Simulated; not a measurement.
# Bi2Na6, PBE with spin-orbit coupling: a self-consistent calculation at fixed positions

Program: an electronic-structure code (development build), plane waves with its own PAW datasets. The cell is strained, with displaced atoms. It was generated, and needn't be a real material.

## Input

Lengths are in Å, energies in eV and positions fractional. Keys for the starting density, mixing and convergence are left out.

```yaml
crystal:
  lattice:
    - [5.511827, -0.01051, -0.045812]
    - [-2.765015, 4.715868, 0.0089]
    - [-0.081188, -0.028661, 9.655329]
  atoms:
    - { symbol: Bi, position: [0.286342, 0.591075, 0.243172] }
    - { symbol: Bi, position: [0.662637, 0.353247, 0.731513] }
    - { symbol: Na, position: [0.968551, 0.952699, 0.265237] }
    - { symbol: Na, position: [0.939737, 0.996795, 0.746271] }
    - { symbol: Na, position: [0.280344, 0.638056, 0.586737] }
    - { symbol: Na, position: [0.761604, 0.317632, 0.084234] }
    - { symbol: Na, position: [0.202148, 0.590396, 0.927566] }
    - { symbol: Na, position: [0.635504, 0.273522, 0.389863] }
kpoints:
  mp_grid: { grid: [4, 4, 2], shift: [0.0, 0.0, 0.5] }
magnetization:
  noncollinear: true
  spin_orbit: true
scf:
  occupations: { method: fermi_dirac }
hamiltonian:
  pseudopotentials: { kind: paw_fr }
  xc: pbe
basis:
  ecutwfc: 420
```

## Result

- Free energy: -33797.7502 eV per cell, -4224.7188 eV per atom (its zero depends on the PAW datasets)
- Energy extrapolated to zero smearing: -33797.7408 eV per cell
- Valence electrons: 84
- k-points at the start of the run: 16
- Spin: spinor wavefunctions, with every site's spin moment under 0.01 μB

Electrons near each atom are the smooth valence density's integral over a sphere (radii in Å: Bi 1.40, Na 1.40). The spheres may overlap, only waves up to 11 Å⁻¹ are summed, and the values aren't ionic charges.

| Atom | Electrons |
|---|---|
| Bi 1 | 13.00 |
| Bi 2 | 12.96 |
| Na 3 | 8.28 |
| Na 4 | 8.29 |
| Na 5 | 8.23 |
| Na 6 | 8.30 |
| Na 7 | 8.28 |
| Na 8 | 8.24 |

Long-wave Fourier components of the smooth valence density, as its integral over the cell times exp(-iG·r), in electrons:

| h k l | d, Å | Re | Im |
|---|---|---|---|
| 0 0 1 | 9.654 | -0.89 | -1.61 |
| 0 0 2 | 4.827 | -24.7 | -2.47 |
| 1 -1 0 | 4.765 | -16.2 | 4.49 |
| 1 0 0 | 4.749 | 2.35 | 1.49 |
| 0 1 0 | 4.710 | -17.4 | -5.12 |
| 1 -1 -1 | 4.293 | -10.8 | 2.12 |
| 1 0 -1 | 4.291 | 13.9 | 0.64 |
| 1 -1 1 | 4.254 | 2.71 | 4.12 |
| 0 1 -1 | 4.244 | -7.33 | -0.36 |
| 1 0 1 | 4.232 | 0.44 | -0.16 |
| 0 1 1 | 4.223 | -0.32 | -0.48 |
| 1 0 -2 | 3.415 | -7.52 | -5.60 |
| 1 -1 -2 | 3.411 | -19.9 | -1.92 |
| 0 1 -2 | 3.381 | -9.42 | -3.34 |

This state isn't known to be the ground state.
